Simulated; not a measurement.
# LaGe2Pd2, r2SCAN: a self-consistent calculation at fixed positions

Program: an electronic-structure code (development build), plane waves with its own PAW datasets. The cell is disordered. It was generated, and needn't be a real material.

## Input

Lengths are in Å, energies in eV and positions fractional. Keys for the starting density, mixing and convergence are left out.

```yaml
crystal:
  lattice:
    - [4.870265, 0.107037, 0.467467]
    - [0.298052, 3.71623, -3.496517]
    - [-1.204806, 1.385174, 4.182741]
  atoms:
    - { symbol: La, position: [0.587475, 0.434243, 0.136913] }
    - { symbol: Ge, position: [0.191497, 0.324901, 0.497082] }
    - { symbol: Ge, position: [0.942815, 0.960871, 0.569825] }
    - { symbol: Pd, position: [0.45546, 0.811171, 0.78173] }
    - { symbol: Pd, position: [0.00778, 0.751139, 0.981355] }
kpoints:
  mp_grid: { grid: [4, 4, 5], shift: [0.5, 0.0, 0.0] }
magnetization:
  spin_polarized: false
scf:
  occupations: { method: fermi_dirac }
  lower_state_search: "off"
hamiltonian:
  pseudopotentials: { kind: paw }
  xc: r2scan
basis:
  ecutwfc: 500
```

## Result

- Free energy: -28843.8983 eV per cell, -5768.7797 eV per atom (its zero depends on the PAW datasets)
- Energy extrapolated to zero smearing: -28843.8503 eV per cell
- Valence electrons: 75
- k-points at the start of the run: 40
- Spin: not polarised

Electrons near each atom are the smooth valence density's integral over a sphere (radii in Å: La 1.40, Ge 1.40, Pd 1.40). The spheres may overlap, only waves up to 11 Å⁻¹ are summed, and the values aren't ionic charges.

| Atom | Electrons |
|---|---|
| La 1 | 8.28 |
| Ge 2 | 13.09 |
| Ge 3 | 13.09 |
| Pd 4 | 17.46 |
| Pd 5 | 17.48 |

Long-wave Fourier components of the smooth valence density, as its integral over the cell times exp(-iG·r), in electrons:

| h k l | d, Å | Re | Im |
|---|---|---|---|
| 1 0 0 | 4.812 | 9.86 | -8.12 |
| 0 1 0 | 4.624 | 5.44 | 18.3 |
| 0 0 1 | 4.074 | -0.62 | 15.4 |
| 0 1 -1 | 4.023 | 10.4 | 8.46 |
| 1 -1 0 | 3.457 | 11.8 | 2.17 |
| 1 0 -1 | 3.432 | -8.68 | 10.2 |
| 1 1 -1 | 3.284 | -1.89 | 4.08 |
| 1 1 0 | 3.224 | 1.97 | 6.18 |
| 1 -1 1 | 2.920 | -25.6 | -24.3 |
| 1 0 1 | 2.863 | -1.34 | 2.54 |
| 0 1 1 | 2.563 | -16.9 | 26.4 |
| 0 2 -1 | 2.525 | -5.06 | -1.57 |
| 1 -1 -1 | 2.421 | -5.66 | -13.0 |
| 2 0 0 | 2.406 | 18.7 | 1.84 |

This state isn't known to be the ground state.
